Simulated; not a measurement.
# SbSe4Na2, a composed functional: a self-consistent calculation at fixed positions

Program: an electronic-structure code (development build), plane waves with its own PAW datasets. The cell is a crystal's, with a point defect. It was generated, and needn't be a real material.

## Input

Lengths are in Å, energies in eV and positions fractional. Keys for the starting density, mixing and convergence are left out.

```yaml
crystal:
  lattice:
    - [-3.839487, 3.819677, 3.526735]
    - [3.752254, -4.073283, 3.693109]
    - [3.691485, 3.925282, -3.780341]
  atoms:
    - { symbol: Sb, position: [0.998096, 0.97506, 0.99931] }
    - { symbol: Se, position: [0.388431, 0.37903, 0.38186] }
    - { symbol: Se, position: [0.610783, 0.995084, 0.010828] }
    - { symbol: Se, position: [0.981052, 0.991576, 0.612669] }
    - { symbol: Se, position: [0.988906, 0.606325, 0.994579] }
    - { symbol: Na, position: [0.996058, 0.507678, 0.450002] }
    - { symbol: Na, position: [0.500398, 0.486641, 0.983544] }
kpoints:
  mp_grid: { grid: [4, 4, 4], shift: [0.0, 0.5, 0.5] }
magnetization:
  spin_polarized: false
scf:
  occupations: { method: fermi_dirac, width: 0.0158 }
  lower_state_search: "off"
hamiltonian:
  pseudopotentials: { kind: paw }
  xc: { exchange: r2scan, correlation: pbe }
total_charge: -1
basis:
  ecutwfc: 500
```

## Result

- Free energy: -31386.2043 eV per cell, -4483.7435 eV per atom (its zero depends on the PAW datasets)
- Energy extrapolated to zero smearing: -31386.2043 eV per cell
- Valence electrons: 98
- k-points at the start of the run: 32
- Spin: not polarised

Electrons near each atom are the smooth valence density's integral over a sphere (radii in Å: Sb 1.40, Se 1.40, Na 1.40). The spheres may overlap, only waves up to 11 Å⁻¹ are summed, and the values aren't ionic charges.

| Atom | Electrons |
|---|---|
| Sb 1 | 13.21 |
| Se 2 | 15.13 |
| Se 3 | 15.06 |
| Se 4 | 15.05 |
| Se 5 | 15.13 |
| Na 6 | 8.20 |
| Na 7 | 8.22 |

Long-wave Fourier components of the smooth valence density, as its integral over the cell times exp(-iG·r), in electrons:

| h k l | d, Å | Re | Im |
|---|---|---|---|
| 1 -1 0 | 5.470 | 19.2 | -3.02 |
| 0 1 -1 | 5.460 | 18.7 | 0.22 |
| 0 0 1 | 5.254 | 19.3 | -2.40 |
| 1 0 -1 | 5.243 | 3.96 | 1.02 |
| 0 1 0 | 5.110 | 3.13 | 1.75 |
| 1 0 0 | 5.098 | 18.2 | 2.93 |
| 1 -1 1 | 3.863 | -13.2 | 1.23 |
| 1 -1 -1 | 3.719 | -12.5 | -4.73 |
| 1 1 -1 | 3.603 | -13.1 | -4.26 |
| 1 -2 1 | 3.201 | -7.80 | 21.2 |
| 0 1 -2 | 3.143 | -7.54 | 34.7 |
| 1 -2 0 | 3.086 | 5.79 | 26.4 |
| 2 -1 0 | 3.079 | -8.49 | -25.2 |
| 2 -1 -1 | 3.071 | 7.34 | -29.9 |

This state isn't known to be the ground state.
